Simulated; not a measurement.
# Te2Cu3O6Br2, a composed functional: a self-consistent calculation at fixed positions

Program: an electronic-structure code (development build), plane waves with its own PAW datasets. The cell is strained, with displaced atoms. It was generated, and needn't be a real material.

## Input

Lengths are in Å, energies in eV and positions fractional. Keys for the starting density, mixing and convergence are left out.

```yaml
crystal:
  lattice:
    - [-7.924664, -0.530178, 0.206482]
    - [-1.660722, -3.399511, 4.529986]
    - [-1.254801, 3.062808, 4.419407]
  atoms:
    - { symbol: Te, position: [0.722907, 0.653762, 0.69976] }
    - { symbol: Te, position: [0.230227, 0.297811, 0.384107] }
    - { symbol: Cu, position: [0.621457, 0.098645, 0.058357] }
    - { symbol: Cu, position: [0.352497, 0.928278, 0.919981] }
    - { symbol: O, position: [0.646322, 0.339236, 0.80423] }
    - { symbol: O, position: [0.355512, 0.273777, 0.612618] }
    - { symbol: O, position: [0.363726, 0.570184, 0.257675] }
    - { symbol: O, position: [0.607246, 0.794917, 0.427856] }
    - { symbol: Cu, position: [0.474123, 0.453046, 0.527829] }
    - { symbol: O, position: [0.373544, 0.115369, 0.155896] }
    - { symbol: O, position: [0.625091, 0.874067, 0.850908] }
    - { symbol: Br, position: [0.848545, 0.218047, 0.196129] }
    - { symbol: Br, position: [0.132453, 0.749197, 0.796071] }
kpoints:
  mp_grid: { grid: [3, 4, 4], shift: [0.5, 0.0, 0.5] }
magnetization:
  spin_polarized: false
scf:
  occupations: { method: fermi_dirac, width: 0.0261 }
  lower_state_search: "off"
hamiltonian:
  pseudopotentials: { kind: paw }
  xc: { exchange: r2scan, correlation: pbe }
basis:
  ecutwfc: 500
```

## Result

- Free energy: -42865.2777 eV per cell, -3297.3291 eV per atom (its zero depends on the PAW datasets)
- Energy extrapolated to zero smearing: -42865.2713 eV per cell
- Valence electrons: 139
- k-points at the start of the run: 24
- Spin: not polarised

Electrons near each atom are the smooth valence density's integral over a sphere (radii in Å: Te 1.40, Cu 1.40, O 0.95, Br 1.40). The spheres may overlap, only waves up to 11 Å⁻¹ are summed, and the values aren't ionic charges.

| Atom | Electrons |
|---|---|
| Te 1 | 15.56 |
| Te 2 | 14.91 |
| Cu 3 | 19.64 |
| Cu 4 | 18.41 |
| O 5 | 5.89 |
| O 6 | 6.24 |
| O 7 | 5.76 |
| O 8 | 5.88 |
| Cu 9 | 20.47 |
| O 10 | 5.79 |
| O 11 | 6.00 |
| Br 12 | 6.11 |
| Br 13 | 6.08 |

Long-wave Fourier components of the smooth valence density, as its integral over the cell times exp(-iG·r), in electrons:

| h k l | d, Å | Re | Im |
|---|---|---|---|
| 1 0 0 | 7.436 | -57.8 | -5.18 |
| 0 1 0 | 5.274 | 3.82 | -11.1 |
| 0 0 1 | 5.127 | 2.77 | 9.45 |
| 1 1 0 | 5.044 | -12.7 | 5.31 |
| 1 1 1 | 4.521 | 10.1 | -4.41 |
| 1 0 1 | 4.436 | -12.5 | 3.45 |
| 0 1 1 | 4.434 | 23.4 | 0.61 |
| 1 0 -1 | 4.035 | 9.11 | 13.9 |
| 1 -1 0 | 3.814 | 5.48 | -4.62 |
| 2 0 0 | 3.718 | -13.3 | -1.79 |
| 2 1 0 | 3.562 | -3.58 | -5.29 |
| 2 1 1 | 3.468 | -7.15 | 6.37 |
| 1 -1 -1 | 3.352 | -77.3 | -10.5 |
| 0 1 -1 | 3.209 | 63.6 | 8.13 |

This state isn't known to be the ground state.
